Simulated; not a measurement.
# F2Cu2O2Se2, a composed functional: a self-consistent calculation at fixed positions

Program: an electronic-structure code (development build), plane waves with its own PAW datasets. The cell is a known structure type with other elements put in, at an estimated volume. It was generated, and needn't be a real material.

## Input

Lengths are in Å, energies in eV and positions fractional. Keys for the starting density, mixing and convergence are left out.

```yaml
crystal:
  lattice:
    - [3.621563, 0.0, 0.0]
    - [0.0, 3.621563, 0.0]
    - [0.0, 0.0, 7.865149]
  atoms:
    - { symbol: F, position: [0.75, 0.25, 0.0] }
    - { symbol: F, position: [0.25, 0.75, 0.0] }
    - { symbol: Cu, position: [0.75, 0.25, 0.5] }
    - { symbol: Cu, position: [0.25, 0.75, 0.5] }
    - { symbol: O, position: [0.25, 0.25, 0.16395] }
    - { symbol: O, position: [0.75, 0.75, 0.83605] }
    - { symbol: Se, position: [0.25, 0.25, 0.67113] }
    - { symbol: Se, position: [0.75, 0.75, 0.32887] }
kpoints:
  mp_grid: { grid: [5, 5, 3], shift: [0.0, 0.0, 0.0] }
magnetization:
  spin_polarized: false
scf:
  occupations: { method: tetrahedron }
  lower_state_search: "off"
hamiltonian:
  pseudopotentials: { kind: paw }
  xc:
    exchange: { pbe: { weight: 1.0, kappa: 1.028, mu: 0.1197 } }
    correlation: pbe
basis:
  ecutwfc: 420
```

## Result

- Free energy: -26697.6551 eV per cell, -3337.2069 eV per atom (its zero depends on the PAW datasets)
- Valence electrons: 96
- k-points at the start of the run: 12
- Spin: not polarised

Electrons near each atom are the smooth valence density's integral over a sphere (radii in Å: F 0.96, Cu 1.40, O 0.95, Se 1.40). The spheres may overlap, only waves up to 11 Å⁻¹ are summed, and the values aren't ionic charges.

| Atom | Electrons |
|---|---|
| F 1 | 6.40 |
| F 2 | 6.40 |
| Cu 3 | 19.37 |
| Cu 4 | 19.37 |
| O 5 | 5.11 |
| O 6 | 5.11 |
| Se 7 | 15.21 |
| Se 8 | 15.21 |

Long-wave Fourier components of the smooth valence density, as its integral over the cell times exp(-iG·r), in electrons:

| h k l | d, Å | Re | Im |
|---|---|---|---|
| 0 0 1 | 7.865 | -30.9 | 0.00 |
| 0 0 2 | 3.933 | 26.0 | 0.00 |
| 0 1 1 | 3.290 | 12.2 | 0.00 |
| 0 1 -1 | 3.290 | -12.2 | 0.00 |
| 1 0 1 | 3.290 | 12.2 | 0.00 |
| 1 0 -1 | 3.290 | -12.2 | 0.00 |
| 0 1 2 | 2.664 | -23.5 | 0.00 |
| 0 1 -2 | 2.664 | 23.5 | 0.00 |
| 1 0 2 | 2.664 | -23.5 | 0.00 |
| 1 0 -2 | 2.664 | 23.5 | 0.00 |
| 0 0 3 | 2.622 | -5.26 | 0.00 |
| 1 1 0 | 2.561 | 9.65 | 0.00 |
| 1 -1 0 | 2.561 | -9.65 | 0.00 |
| 1 1 1 | 2.435 | -11.4 | 0.00 |

This state isn't known to be the ground state.
